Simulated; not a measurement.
# Li2Pt, r2SCAN: a self-consistent calculation at fixed positions

Program: an electronic-structure code (development build), plane waves with its own PAW datasets. The cell is strained, with displaced atoms. It was generated, and needn't be a real material.

## Input

Lengths are in Å, energies in eV and positions fractional. Keys for the starting density, mixing and convergence are left out.

```yaml
crystal:
  lattice:
    - [4.102784, -0.016402, -4.6e-05]
    - [-2.065596, 3.511394, -0.007057]
    - [-2.9e-05, -0.005168, 2.587276]
  atoms:
    - { symbol: Li, position: [0.375692, 0.660646, 0.484778] }
    - { symbol: Li, position: [0.66121, 0.355353, 0.504601] }
    - { symbol: Pt, position: [0.002178, 0.004077, 0.024197] }
kpoints:
  mp_grid: { grid: [5, 5, 7], shift: [0.0, 0.5, 0.5] }
magnetization:
  spin_polarized: false
scf:
  occupations: { method: fermi_dirac }
  lower_state_search: "off"
hamiltonian:
  pseudopotentials: { kind: paw }
  xc: r2scan
basis:
  ecutwfc: 500
```

## Result

- Free energy: -12948.5781 eV per cell, -4316.1927 eV per atom (its zero depends on the PAW datasets)
- Energy extrapolated to zero smearing: -12948.5704 eV per cell
- Valence electrons: 24
- k-points at the start of the run: 88
- Spin: not polarised

Electrons near each atom are the smooth valence density's integral over a sphere (radii in Å: Li 1.40, Pt 1.40). The spheres may overlap, only waves up to 11 Å⁻¹ are summed, and the values aren't ionic charges.

| Atom | Electrons |
|---|---|
| Li 1 | 3.16 |
| Li 2 | 3.13 |
| Pt 3 | 17.19 |

Long-wave Fourier components of the smooth valence density, as its integral over the cell times exp(-iG·r), in electrons:

| h k l | d, Å | Re | Im |
|---|---|---|---|
| 1 -1 0 | 3.553 | 11.4 | 0.23 |
| 1 0 0 | 3.528 | 9.94 | 0.14 |
| 0 1 0 | 3.503 | 10.1 | -0.19 |
| 0 0 1 | 2.587 | 5.76 | -1.54 |
| 1 -1 1 | 2.094 | 7.86 | -1.00 |
| 1 -1 -1 | 2.090 | 7.44 | 1.06 |
| 1 0 -1 | 2.088 | 8.82 | 0.65 |
| 0 1 -1 | 2.085 | 8.37 | 0.73 |
| 1 0 1 | 2.084 | 8.49 | -1.27 |
| 0 1 1 | 2.077 | 8.59 | -1.23 |
| 2 -1 0 | 2.051 | 9.33 | -0.51 |
| 1 -2 0 | 2.037 | 9.35 | 0.20 |
| 1 1 0 | 2.023 | 9.34 | -0.74 |
| 2 -2 0 | 1.776 | 2.68 | 0.42 |

This state isn't known to be the ground state.
